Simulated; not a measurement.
# Cu4Yb4Ge4, PBE: a self-consistent calculation at fixed positions

Program: an electronic-structure code (development build), plane waves with its own PAW datasets. The cell is strained, with displaced atoms. It was generated, and needn't be a real material.

## Input

Lengths are in Å, energies in eV and positions fractional. Keys for the starting density, mixing and convergence are left out.

```yaml
crystal:
  lattice:
    - [6.325137, 3.738497, -0.087763]
    - [-2.10391, 3.730755, -0.030478]
    - [-0.047849, -0.086417, 7.031765]
  atoms:
    - { symbol: Cu, position: [0.165133, 0.453641, 0.729114] }
    - { symbol: Cu, position: [0.678976, 0.9738, 0.713969] }
    - { symbol: Cu, position: [0.317611, 0.01231, 0.218011] }
    - { symbol: Cu, position: [0.812228, 0.453705, 0.223914] }
    - { symbol: Yb, position: [0.98985, 0.993499, 0.990545] }
    - { symbol: Yb, position: [0.484087, 0.468085, 0.016739] }
    - { symbol: Yb, position: [0.013456, 0.996499, 0.493599] }
    - { symbol: Yb, position: [0.491842, 0.496759, 0.50541] }
    - { symbol: Ge, position: [0.182867, 0.485579, 0.263294] }
    - { symbol: Ge, position: [0.64893, 0.96894, 0.263701] }
    - { symbol: Ge, position: [0.338735, 0.008376, 0.750804] }
    - { symbol: Ge, position: [0.835842, 0.456953, 0.757924] }
kpoints:
  mp_grid: { grid: [3, 4, 3], shift: [0.0, 0.5, 0.5] }
magnetization:
  spin_polarized: false
scf:
  occupations: { method: fermi_dirac }
  lower_state_search: "off"
hamiltonian:
  pseudopotentials: { kind: paw }
  xc: pbe
basis:
  ecutwfc: 420
```

## Result

- Free energy: -98866.2095 eV per cell, -8238.8508 eV per atom (its zero depends on the PAW datasets)
- Energy extrapolated to zero smearing: -98865.9051 eV per cell
- Valence electrons: 228
- k-points at the start of the run: 18
- Spin: not polarised

Electrons near each atom are the smooth valence density's integral over a sphere (radii in Å: Cu 1.40, Yb 1.40, Ge 1.40). The spheres may overlap, only waves up to 11 Å⁻¹ are summed, and the values aren't ionic charges.

| Atom | Electrons |
|---|---|
| Cu 1 | 18.77 |
| Cu 2 | 18.69 |
| Cu 3 | 18.86 |
| Cu 4 | 18.61 |
| Yb 5 | 22.10 |
| Yb 6 | 22.11 |
| Yb 7 | 22.08 |
| Yb 8 | 22.10 |
| Ge 9 | 13.20 |
| Ge 10 | 13.14 |
| Ge 11 | 13.16 |
| Ge 12 | 13.19 |

Long-wave Fourier components of the smooth valence density, as the integral over the cell of the density times exp(-iG·r), in electrons:

| h k l | d, Å | Re | Im |
|---|---|---|---|
| 1 0 0 | 7.344 | -1.77 | -4.11 |
| 0 0 1 | 7.030 | -1.49 | -1.08 |
| 1 0 -1 | 5.140 | 2.69 | -5.26 |
| 1 0 1 | 5.019 | -0.98 | 6.30 |
| 0 1 0 | 4.282 | 1.70 | -13.6 |
| 1 1 0 | 3.732 | 20.1 | -1.00 |
| 0 1 -1 | 3.680 | -1.36 | -6.04 |
| 2 0 0 | 3.672 | 12.7 | 2.45 |
| 1 -1 0 | 3.667 | 28.2 | 3.72 |
| 0 1 1 | 3.634 | -0.43 | -2.24 |
| 0 0 2 | 3.515 | -28.9 | -18.6 |
| 1 1 -1 | 3.330 | 17.6 | 3.37 |
| 2 0 -1 | 3.287 | -11.2 | 13.7 |
| 1 1 1 | 3.264 | -14.2 | -12.1 |

This state isn't known to be the ground state.
